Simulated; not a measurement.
# LuH2, PBE0: a self-consistent calculation at fixed positions

Program: an electronic-structure code (development build), plane waves with its own PAW datasets. The cell is strained, with displaced atoms. It was generated, and needn't be a real material.

## Input

Lengths are in Å, energies in eV and positions fractional. Keys for the starting density, mixing and convergence are left out.

```yaml
crystal:
  lattice:
    - [-0.048506, 2.435434, 2.588778]
    - [2.448747, 0.00018, 2.540093]
    - [2.38992, 2.327921, 0.059008]
  atoms:
    - { symbol: Lu, position: [0.991194, 0.998815, 0.032306] }
    - { symbol: H, position: [0.25017, 0.252796, 0.239152] }
    - { symbol: H, position: [0.761176, 0.742037, 0.740114] }
kpoints:
  mp_grid: { grid: [4, 4, 4], shift: [0, 0, 0] }
magnetization:
  spin_polarized: false
scf:
  occupations: { method: fermi_dirac }
hamiltonian:
  pseudopotentials: { kind: paw }
  xc: pbe0
basis:
  ecutwfc: 420
```

## Result

The hybrid ran on the mesh above. Its free energy and density were then corrected to a 6×6×7 mesh, by adding the change that a PBE run showed between the two meshes.

- Free energy: -14763.6990 eV per cell, -4921.2330 eV per atom (its zero depends on the PAW datasets)
- Valence electrons: 27
- k-points at the start of the run: 36
- Spin: not polarised

Electrons near each atom are the smooth valence density's integral over a sphere (radii in Å: Lu 1.40, H 0.66). The spheres may overlap, only waves up to 11 Å⁻¹ are summed, and the values aren't ionic charges.

| Atom | Electrons |
|---|---|
| Lu 1 | 23.04 |
| H 2 | 0.73 |
| H 3 | 0.74 |

Long-wave Fourier components of the smooth valence density, as its integral over the cell times exp(-iG·r), in electrons:

| h k l | d, Å | Re | Im |
|---|---|---|---|
| 1 0 0 | 2.910 | 16.9 | 0.93 |
| 0 1 0 | 2.835 | 16.5 | 0.12 |
| 1 1 1 | 2.830 | 16.4 | -2.32 |
| 0 0 1 | 2.742 | 15.9 | -3.26 |
| 1 1 0 | 2.533 | 14.1 | 0.99 |
| 0 1 1 | 2.442 | 13.5 | -3.03 |
| 1 0 1 | 2.378 | 13.3 | -2.20 |
| 2 1 1 | 1.773 | 11.8 | -0.93 |
| 1 2 1 | 1.763 | 11.6 | -1.39 |
| 1 0 -1 | 1.753 | 11.3 | 2.68 |
| 1 -1 0 | 1.743 | 11.5 | 0.47 |
| 0 1 -1 | 1.697 | 10.9 | 2.12 |
| 1 1 2 | 1.667 | 10.2 | -3.31 |
| 2 1 0 | 1.537 | 8.83 | 1.05 |

This state isn't known to be the ground state.
